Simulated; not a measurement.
# Rh2Pb4, PBE: a self-consistent calculation at fixed positions

Program: an electronic-structure code (development build), plane waves with its own PAW datasets. The cell is strained, with displaced atoms. It was generated, and needn't be a real material.

## Input

Lengths are in Å, energies in eV and positions fractional. Keys for the starting density, mixing and convergence are left out.

```yaml
crystal:
  lattice:
    - [-3.320417, 3.32308, 2.965093]
    - [3.271973, -3.280142, 2.861251]
    - [3.315136, 3.274861, -2.916301]
  atoms:
    - { symbol: Rh, position: [0.300294, 0.331155, 0.013086] }
    - { symbol: Rh, position: [0.812655, 0.756863, 0.962298] }
    - { symbol: Pb, position: [0.689631, 0.175316, 0.818465] }
    - { symbol: Pb, position: [0.251204, 0.361593, 0.528269] }
    - { symbol: Pb, position: [0.350355, 0.884856, 0.223737] }
    - { symbol: Pb, position: [0.862531, 0.615325, 0.438206] }
kpoints:
  mp_grid: { grid: [4, 4, 4], shift: [0.5, 0.0, 0.5] }
magnetization:
  spin_polarized: false
scf:
  occupations: { method: fermi_dirac }
  lower_state_search: "off"
hamiltonian:
  pseudopotentials: { kind: paw }
  xc: pbe
basis:
  ecutwfc: 420
```

## Result

- Free energy: -60430.1980 eV per cell, -10071.6997 eV per atom (its zero depends on the PAW datasets)
- Energy extrapolated to zero smearing: -60430.1457 eV per cell
- Valence electrons: 90
- k-points at the start of the run: 32
- Spin: not polarised

Electrons near each atom are the smooth valence density's integral over a sphere (radii in Å: Rh 1.40, Pb 1.40). The spheres may overlap, only waves up to 11 Å⁻¹ are summed, and the values aren't ionic charges.

| Atom | Electrons |
|---|---|
| Rh 1 | 16.30 |
| Rh 2 | 16.37 |
| Pb 3 | 12.18 |
| Pb 4 | 12.20 |
| Pb 5 | 12.23 |
| Pb 6 | 12.14 |

Long-wave Fourier components of the smooth valence density, as its integral over the cell times exp(-iG·r), in electrons:

| h k l | d, Å | Re | Im |
|---|---|---|---|
| 1 -1 0 | 4.665 | 14.3 | -7.17 |
| 0 0 1 | 4.658 | 13.5 | -0.78 |
| 1 0 -1 | 4.400 | 8.24 | 3.17 |
| 1 0 0 | 4.399 | -2.22 | -1.56 |
| 0 1 -1 | 4.335 | -3.99 | 1.04 |
| 0 1 0 | 4.328 | -7.97 | -1.58 |
| 1 -1 1 | 3.299 | 5.58 | 3.92 |
| 1 -1 -1 | 3.293 | 16.1 | -2.36 |
| 1 1 -1 | 2.913 | 11.6 | 5.60 |
| 2 -1 0 | 2.655 | 18.9 | -11.9 |
| 2 -1 -1 | 2.654 | -10.7 | 4.93 |
| 1 0 -2 | 2.637 | 25.8 | -7.17 |
| 1 0 1 | 2.636 | -15.2 | 4.10 |
| 0 1 -2 | 2.624 | -13.3 | -1.24 |

This state isn't known to be the ground state.
